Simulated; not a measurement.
# Os3Cr, PBE +U with spin-orbit coupling: a self-consistent calculation at fixed positions

Program: an electronic-structure code (development build), plane waves with its own PAW datasets. The cell is a known structure type with other elements put in, then strained and with its atoms displaced. It was generated, and needn't be a real material.

## Input

Lengths are in Å, energies in eV and positions fractional. Keys for the starting density, mixing and convergence are left out.

```yaml
crystal:
  lattice:
    - [3.807726, -0.002168, 0.00096]
    - [-0.002168, 3.808984, -0.001851]
    - [0.00096, -0.001851, 3.811192]
  atoms:
    - { symbol: Os, position: [0.942175, 0.518497, 0.565796], spin: 2, spin_axis: [0.00025, -0.00049, 1.0] }
    - { symbol: Os, position: [0.544815, 0.98433, 0.531828], spin: 2, spin_axis: [0.00025, -0.00049, 1.0] }
    - { symbol: Os, position: [0.454684, 0.472496, 0.904567], spin: 2, spin_axis: [0.00025, -0.00049, 1.0] }
    - { symbol: Cr, position: [0.962261, 0.966519, 0.965625], spin: 3, spin_axis: [0.00025, -0.00049, 1.0] }
kpoints:
  mp_grid: { grid: [5, 5, 5], shift: [0.5, 0.5, 0.5] }
magnetization:
  noncollinear: true
  spin_orbit: true
scf:
  occupations: { method: gaussian, width: 0.1144 }
hamiltonian:
  pseudopotentials: { kind: paw_fr }
  xc: pbe
  hubbard:
    projectors: all-electron-ortho-atomic
    sites:
      - { species: Cr, l: d, u: 7.2, j: 0.73 }
      - { species: Os, l: d, u: 4.55, j: 0.62 }
basis:
  ecutwfc: 420
```

## Result

- Free energy: -37598.1958 eV per cell, -9399.5490 eV per atom (its zero depends on the PAW datasets)
- Energy extrapolated to zero smearing: -37598.1875 eV per cell
- Valence electrons: 62
- k-points at the start of the run: 125
- Spin: spinor wavefunctions
- Total spin moment of the cell: about (1.1, -1.8, -0.3) μB

Electrons near each atom are the smooth valence density's integral over a sphere (radii in Å: Os 1.40, Cr 1.40). The spheres may overlap, only waves up to 11 Å⁻¹ are summed, and the values aren't ionic charges. The spin moments are the program's own, under a smooth weight round each atom that overlaps its neighbours', so an atom can show some of a neighbour's spin and they needn't add up to the total.

| Atom | Electrons | Spin moment (x, y, z), μB |
|---|---|---|
| Os 1 | 15.84 | -0.21, 0.38, 0.04 |
| Os 2 | 15.66 | -0.28, 0.41, 0.07 |
| Os 3 | 15.74 | -0.23, 0.38, 0.07 |
| Cr 4 | 14.15 | 1.72, -2.81, -0.43 |

Eigenvalues of the Hubbard occupation matrices (spin and orbital together):

- Os 1 5d: 0.51 0.55 0.64 0.65 0.70 0.73 0.76 0.78 0.81 0.91
- Os 2 5d: 0.45 0.54 0.63 0.65 0.71 0.74 0.78 0.80 0.85 0.92
- Os 3 5d: 0.49 0.56 0.66 0.67 0.69 0.72 0.76 0.78 0.83 0.89
- Cr 4 3d: 0.08 0.08 0.10 0.11 0.12 0.86 0.88 0.90 0.91 0.94

Long-wave Fourier components of the smooth valence density, as its integral over the cell times exp(-iG·r), in electrons:

| h k l | d, Å | Re | Im |
|---|---|---|---|
| 0 0 1 | 3.811 | -1.41 | 15.4 |
| 0 1 0 | 3.809 | -0.39 | 2.74 |
| 1 0 0 | 3.808 | -0.51 | 6.50 |
| 0 1 -1 | 2.695 | 1.42 | 3.33 |
| 1 -1 0 | 2.694 | 2.11 | 0.40 |
| 1 0 1 | 2.694 | 1.83 | -5.81 |
| 1 0 -1 | 2.693 | 3.40 | -3.64 |
| 0 1 1 | 2.693 | 1.11 | -5.32 |
| 1 1 0 | 2.691 | -0.65 | 6.88 |
| 1 -1 1 | 2.201 | 22.7 | 2.77 |
| 1 -1 -1 | 2.199 | 22.2 | -0.59 |
| 1 1 -1 | 2.199 | 23.9 | 4.65 |
| 1 1 1 | 2.198 | 20.2 | 6.47 |
| 0 0 2 | 1.906 | 14.6 | 1.75 |

This state isn't known to be the ground state.
